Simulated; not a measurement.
# Cr4O6, r2SCAN: a self-consistent calculation at fixed positions

Program: an electronic-structure code (development build), plane waves with its own PAW datasets. The cell matches entry 1011067 of the Crystallography Open Database, at 1.000 times its volume per atom.

## Input

Lengths are in Å, energies in eV and positions fractional. Keys for the starting density, mixing and convergence are left out.

```yaml
crystal:
  lattice:
    - [5.35, 0.0, 0.0]
    - [3.06863, 4.38246, 0.0]
    - [3.06863, 1.59743, 4.08096]
  atoms:
    - { symbol: Cr, position: [0.1, 0.1, 0.1], spin: 3.0 }
    - { symbol: Cr, position: [0.4, 0.4, 0.4], spin: -3.0 }
    - { symbol: Cr, position: [0.9, 0.9, 0.9], spin: 3.0 }
    - { symbol: Cr, position: [0.6, 0.6, 0.6], spin: -3.0 }
    - { symbol: O, position: [0.7, 0.8, 0.25] }
    - { symbol: O, position: [0.25, 0.7, 0.8] }
    - { symbol: O, position: [0.8, 0.25, 0.7] }
    - { symbol: O, position: [0.3, 0.2, 0.75] }
    - { symbol: O, position: [0.75, 0.3, 0.2] }
    - { symbol: O, position: [0.2, 0.75, 0.3] }
kpoints:
  mp_grid: { grid: [5, 5, 5], shift: [0.0, 0.0, 0.0] }
magnetization:
  spin_polarized: true
scf:
  occupations: { method: methfessel_paxton, width: 0.0466 }
hamiltonian:
  pseudopotentials: { kind: paw }
  xc: r2scan
basis:
  ecutwfc: 500
```

## Result

- Free energy: -16916.3925 eV per cell, -1691.6393 eV per atom (its zero depends on the PAW datasets)
- Energy extrapolated to zero smearing: -16916.3927 eV per cell
- Valence electrons: 92
- k-points at the start of the run: 23
- Spin: collinear
- Total spin moment of the cell: about 0.0 μB

Electrons near each atom are the smooth valence density's integral over a sphere (radii in Å: Cr 1.40, O 0.95). The spheres may overlap, only waves up to 11 Å⁻¹ are summed, and the values aren't ionic charges. The spin moments are the program's own, from other spheres that don't overlap.

| Atom | Electrons | Spin moment, μB |
|---|---|---|
| Cr 1 | 18.85 | 0.32 |
| Cr 2 | 18.85 | -0.32 |
| Cr 3 | 18.85 | 0.32 |
| Cr 4 | 18.85 | -0.32 |
| O 5 | 6.57 | 0.00 |
| O 6 | 6.57 | 0.00 |
| O 7 | 6.57 | 0.00 |
| O 8 | 6.57 | 0.00 |
| O 9 | 6.57 | 0.00 |
| O 10 | 6.57 | 0.00 |

Long-wave Fourier components of the smooth valence density, as its integral over the cell times exp(-iG·r), in electrons:

| h k l | d, Å | Re | Im |
|---|---|---|---|
| 0 1 1 | 3.620 | 21.8 | 0.00 |
| 1 0 1 | 3.620 | 21.8 | 0.00 |
| 1 1 0 | 3.620 | 21.8 | 0.00 |
| 1 2 1 | 2.659 | -35.1 | 0.00 |
| 1 1 2 | 2.659 | -35.1 | 0.00 |
| 2 1 1 | 2.659 | -35.1 | 0.00 |
| 1 0 -1 | 2.470 | 24.6 | 0.00 |
| 1 -1 0 | 2.470 | 24.6 | 0.00 |
| 0 1 -1 | 2.470 | 24.6 | 0.00 |
| 2 2 2 | 2.263 | -45.5 | 0.00 |
| 0 1 2 | 2.168 | -8.29 | 0.00 |
| 0 2 1 | 2.168 | 8.29 | 0.00 |
| 1 0 2 | 2.168 | 8.29 | 0.00 |
| 1 2 0 | 2.168 | -8.29 | 0.00 |

This state isn't known to be the ground state.
